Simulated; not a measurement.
# Fe4Pr2Ge4, PBE: a self-consistent calculation at fixed positions

Program: an electronic-structure code (development build), plane waves with its own PAW datasets. The cell is a known structure type with other elements put in, at an estimated volume. It was generated, and needn't be a real material.

## Input

Lengths are in Å, energies in eV and positions fractional. Keys for the starting density, mixing and convergence are left out.

```yaml
crystal:
  lattice:
    - [0.0, 4.24373014, 0.0]
    - [8.48746028, 0.0, 0.0]
    - [2.12186456, 2.12186456, -4.98834882]
  atoms:
    - { symbol: Fe, position: [0.75, 0.125, 0.5] }
    - { symbol: Fe, position: [0.75, 0.625, 0.5] }
    - { symbol: Fe, position: [0.25, 0.375, 0.5] }
    - { symbol: Fe, position: [0.25, 0.875, 0.5] }
    - { symbol: Pr, position: [0.0, 0.0, 0.0] }
    - { symbol: Pr, position: [0.0, 0.5, 0.0] }
    - { symbol: Ge, position: [0.375, 0.1875, 0.25] }
    - { symbol: Ge, position: [0.375, 0.6875, 0.25] }
    - { symbol: Ge, position: [0.625, 0.3125, 0.75] }
    - { symbol: Ge, position: [0.625, 0.8125, 0.75] }
kpoints:
  mp_grid: { grid: [5, 3, 4], shift: [0.0, 0.0, 0.5] }
magnetization:
  spin_polarized: true
scf:
  occupations: { method: fermi_dirac, width: 0.015 }
hamiltonian:
  pseudopotentials: { kind: paw }
  xc: pbe
basis:
  ecutwfc: 420
```

## Result

- Free energy: -48974.8345 eV per cell, -4897.4834 eV per atom (its zero depends on the PAW datasets)
- Energy extrapolated to zero smearing: -48974.8263 eV per cell
- Valence electrons: 146
- k-points at the start of the run: 30
- Spin: collinear
- Total spin moment of the cell: about 4.2 μB

Electrons near each atom are the smooth valence density's integral over a sphere (radii in Å: Fe 1.40, Pr 1.40, Ge 1.40). The spheres may overlap, only waves up to 11 Å⁻¹ are summed, and the values aren't ionic charges. The spin moments are the program's own, from other spheres that don't overlap.

| Atom | Electrons | Spin moment, μB |
|---|---|---|
| Fe 1 | 15.69 | 2.25 |
| Fe 2 | 15.69 | 2.25 |
| Fe 3 | 15.69 | 2.25 |
| Fe 4 | 15.69 | 2.25 |
| Pr 5 | 10.41 | -2.16 |
| Pr 6 | 10.41 | -2.16 |
| Ge 7 | 13.30 | -0.04 |
| Ge 8 | 13.30 | -0.04 |
| Ge 9 | 13.30 | -0.04 |
| Ge 10 | 13.30 | -0.04 |

Long-wave Fourier components of the smooth valence density, as its integral over the cell times exp(-iG·r), in electrons:

| h k l | d, Å | Re | Im |
|---|---|---|---|
| 0 0 1 | 4.988 | -37.6 | 0.00 |
| 0 2 0 | 3.905 | -15.9 | 0.00 |
| 1 0 0 | 3.905 | -15.9 | 0.00 |
| 1 0 1 | 3.905 | -15.9 | 0.00 |
| 0 2 1 | 3.905 | -15.9 | 0.00 |
| 1 2 1 | 3.001 | 4.14 | 0.00 |
| 1 -2 0 | 3.001 | 4.14 | 0.00 |
| 0 2 -1 | 2.618 | 34.2 | 0.00 |
| 1 0 2 | 2.618 | 34.2 | 0.00 |
| 1 0 -1 | 2.618 | 34.2 | 0.00 |
| 0 2 2 | 2.618 | 34.2 | 0.00 |
| 1 2 0 | 2.571 | 50.1 | 0.00 |
| 1 -2 1 | 2.571 | 50.1 | 0.00 |
| 1 2 2 | 2.571 | 50.1 | 0.00 |

A later search on this cell and these settings reached a state 2.7 meV per atom lower, so the state above isn't the ground state. An open f shell has many self-consistent states, and a run often ends in a higher one.
